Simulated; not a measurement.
# Pb2Ni2F12, RPBE +U: a self-consistent calculation at fixed positions

Program: an electronic-structure code (development build), plane waves with its own PAW datasets. The cell matches entry 1527520 of the Crystallography Open Database, at 1.021 times its volume per atom.

## Input

Lengths are in Å, energies in eV and positions fractional. Keys for the starting density, mixing and convergence are left out.

```yaml
crystal:
  lattice:
    - [2.62302211, -1.51439502, 9.39791064]
    - [-2.62302211, 1.51440509, 4.69895532]
    - [2.62302211, 4.5432052, 0.0]
  atoms:
    - { symbol: Pb, position: [0.0, 0.5, 0.5] }
    - { symbol: Pb, position: [0.5, 0.5, 0.0] }
    - { symbol: Ni, position: [0.0, 0.0, 0.0], spin: 2.0 }
    - { symbol: Ni, position: [0.5, 0.0, 0.5], spin: -2.0 }
    - { symbol: F, position: [0.0705, 0.619, 0.1685] }
    - { symbol: F, position: [0.5705, 0.619, 0.6685] }
    - { symbol: F, position: [0.2605, 0.239, 0.6415] }
    - { symbol: F, position: [0.7605, 0.239, 0.1415] }
    - { symbol: F, position: [0.429, 0.902, 0.19] }
    - { symbol: F, position: [0.929, 0.902, 0.69] }
    - { symbol: F, position: [0.4295, 0.381, 0.3315] }
    - { symbol: F, position: [0.9295, 0.381, 0.8315] }
    - { symbol: F, position: [0.2395, 0.761, 0.8585] }
    - { symbol: F, position: [0.7395, 0.761, 0.3585] }
    - { symbol: F, position: [0.071, 0.098, 0.31] }
    - { symbol: F, position: [0.571, 0.098, 0.81] }
kpoints:
  mp_grid: { grid: [3, 4, 4], shift: [0.0, 0.5, 0.5] }
magnetization:
  spin_polarized: true
scf:
  occupations: { method: fermi_dirac, width: 0.04 }
  lower_state_search: "off"
hamiltonian:
  pseudopotentials: { kind: paw }
  xc: rpbe
  hubbard:
    projectors: all-electron-ortho-atomic
    sites: [{ l: d, u_eff: 2.68, site: 2 }, { l: d, u_eff: 2.68, site: 3 }]
total_charge: 2
basis:
  ecutwfc: 420
```

## Result

- Free energy: -45259.3963 eV per cell, -2828.7123 eV per atom (its zero depends on the PAW datasets)
- Energy extrapolated to zero smearing: -45259.3963 eV per cell
- Valence electrons: 146
- k-points at the start of the run: 24
- Spin: collinear
- Total spin moment of the cell: about 0.0 μB

Electrons near each atom are the smooth valence density's integral over a sphere (radii in Å: Pb 1.40, Ni 1.38, F 0.96). The spheres may overlap, only waves up to 11 Å⁻¹ are summed, and the values aren't ionic charges. The spin moments are the program's own, from other spheres that don't overlap.

| Atom | Electrons | Spin moment, μB |
|---|---|---|
| Pb 1 | 11.89 | 0.00 |
| Pb 2 | 11.89 | 0.00 |
| Ni 3 | 17.39 | 2.16 |
| Ni 4 | 17.39 | -2.16 |
| F 5 | 6.65 | 0.11 |
| F 6 | 6.65 | -0.11 |
| F 7 | 6.65 | -0.10 |
| F 8 | 6.65 | 0.10 |
| F 9 | 6.65 | -0.11 |
| F 10 | 6.65 | 0.11 |
| F 11 | 6.65 | -0.11 |
| F 12 | 6.65 | 0.11 |
| F 13 | 6.65 | 0.10 |
| F 14 | 6.65 | -0.10 |
| F 15 | 6.65 | 0.11 |
| F 16 | 6.65 | -0.11 |

Long-wave Fourier components of the smooth valence density, as its integral over the cell times exp(-iG·r), in electrons:

| h k l | d, Å | Re | Im |
|---|---|---|---|
| 2 1 0 | 4.699 | 15.3 | 0.00 |
| 1 0 1 | 4.324 | 14.5 | 0.00 |
| 0 1 0 | 4.324 | 14.5 | 0.00 |
| 1 0 -1 | 4.324 | 14.5 | 0.00 |
| 1 1 1 | 3.819 | 53.0 | 0.00 |
| 2 0 0 | 3.819 | 53.0 | 0.00 |
| 1 1 -1 | 3.819 | 53.0 | 0.00 |
| 3 1 1 | 2.785 | 33.9 | 0.00 |
| 2 2 0 | 2.785 | 33.9 | 0.00 |
| 3 1 -1 | 2.785 | 33.9 | 0.00 |
| 1 -1 1 | 2.623 | 8.43 | 0.00 |
| 1 -1 -1 | 2.623 | 8.43 | 0.00 |
| 0 0 2 | 2.623 | 8.43 | 0.00 |
| 3 2 1 | 2.396 | 9.73 | 0.00 |

This state isn't known to be the ground state.
